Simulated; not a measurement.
# Zn8Sb8, PBE: a self-consistent calculation at fixed positions

Program: an electronic-structure code (development build), plane waves with its own PAW datasets. The cell matches entry 9008882 of the Crystallography Open Database, at 1.036 times its volume per atom.

## Input

Lengths are in Å, energies in eV and positions fractional. Keys for the starting density, mixing and convergence are left out.

```yaml
crystal:
  lattice:
    - [6.291966, 0.0, 0.0]
    - [0.0, 7.833083, 0.0]
    - [0.0, 0.0, 8.211532]
  atoms:
    - { symbol: Zn, position: [0.4539, 0.1115, 0.8673] }
    - { symbol: Zn, position: [0.0461, 0.8885, 0.3673] }
    - { symbol: Zn, position: [0.9539, 0.3885, 0.1327] }
    - { symbol: Zn, position: [0.5461, 0.6115, 0.6327] }
    - { symbol: Zn, position: [0.5461, 0.8885, 0.1327] }
    - { symbol: Zn, position: [0.9539, 0.1115, 0.6327] }
    - { symbol: Zn, position: [0.0461, 0.6115, 0.8673] }
    - { symbol: Zn, position: [0.4539, 0.3885, 0.3673] }
    - { symbol: Sb, position: [0.142, 0.0841, 0.1083] }
    - { symbol: Sb, position: [0.358, 0.9159, 0.6083] }
    - { symbol: Sb, position: [0.642, 0.4159, 0.8917] }
    - { symbol: Sb, position: [0.858, 0.5841, 0.3917] }
    - { symbol: Sb, position: [0.858, 0.9159, 0.8917] }
    - { symbol: Sb, position: [0.642, 0.0841, 0.3917] }
    - { symbol: Sb, position: [0.358, 0.5841, 0.1083] }
    - { symbol: Sb, position: [0.142, 0.4159, 0.6083] }
kpoints:
  mp_grid: { grid: [3, 3, 3], shift: [0.5, 0.5, 0.5] }
magnetization:
  spin_polarized: false
scf:
  occupations: { method: fermi_dirac }
  lower_state_search: "off"
hamiltonian:
  pseudopotentials: { kind: paw }
  xc: pbe
basis:
  ecutwfc: 420
```

## Result

- Free energy: -78428.6719 eV per cell, -4901.7920 eV per atom (its zero depends on the PAW datasets)
- Energy extrapolated to zero smearing: -78428.6639 eV per cell
- Valence electrons: 216
- k-points at the start of the run: 8
- Spin: not polarised

Electrons near each atom are the smooth valence density's integral over a sphere (radii in Å: Zn 1.40, Sb 1.40). The spheres may overlap, only waves up to 11 Å⁻¹ are summed, and the values aren't ionic charges.

| Atom | Electrons |
|---|---|
| Zn 1 | 11.15 |
| Zn 2 | 11.15 |
| Zn 3 | 11.15 |
| Zn 4 | 11.15 |
| Zn 5 | 11.15 |
| Zn 6 | 11.15 |
| Zn 7 | 11.15 |
| Zn 8 | 11.15 |
| Sb 9 | 13.13 |
| Sb 10 | 13.13 |
| Sb 11 | 13.13 |
| Sb 12 | 13.13 |
| Sb 13 | 13.13 |
| Sb 14 | 13.13 |
| Sb 15 | 13.13 |
| Sb 16 | 13.13 |

Long-wave Fourier components of the smooth valence density, as its integral over the cell times exp(-iG·r), in electrons:

| h k l | d, Å | Re | Im |
|---|---|---|---|
| 1 1 1 | 4.211 | -1.00 | 0.00 |
| 1 1 -1 | 4.211 | -1.00 | 0.00 |
| 1 -1 1 | 4.211 | -1.00 | 0.00 |
| 1 -1 -1 | 4.211 | -1.00 | 0.00 |
| 0 0 2 | 4.106 | 10.9 | 0.00 |
| 0 2 0 | 3.917 | 55.0 | 0.00 |
| 0 2 1 | 3.535 | 9.36 | 0.00 |
| 0 2 -1 | 3.535 | -9.36 | 0.00 |
| 1 0 2 | 3.438 | -39.5 | 0.00 |
| 1 0 -2 | 3.438 | 39.5 | 0.00 |
| 1 1 2 | 3.148 | -65.3 | 0.00 |
| 1 1 -2 | 3.148 | 65.3 | 0.00 |
| 1 -1 2 | 3.148 | 65.3 | 0.00 |
| 1 -1 -2 | 3.148 | -65.3 | 0.00 |

This state isn't known to be the ground state.
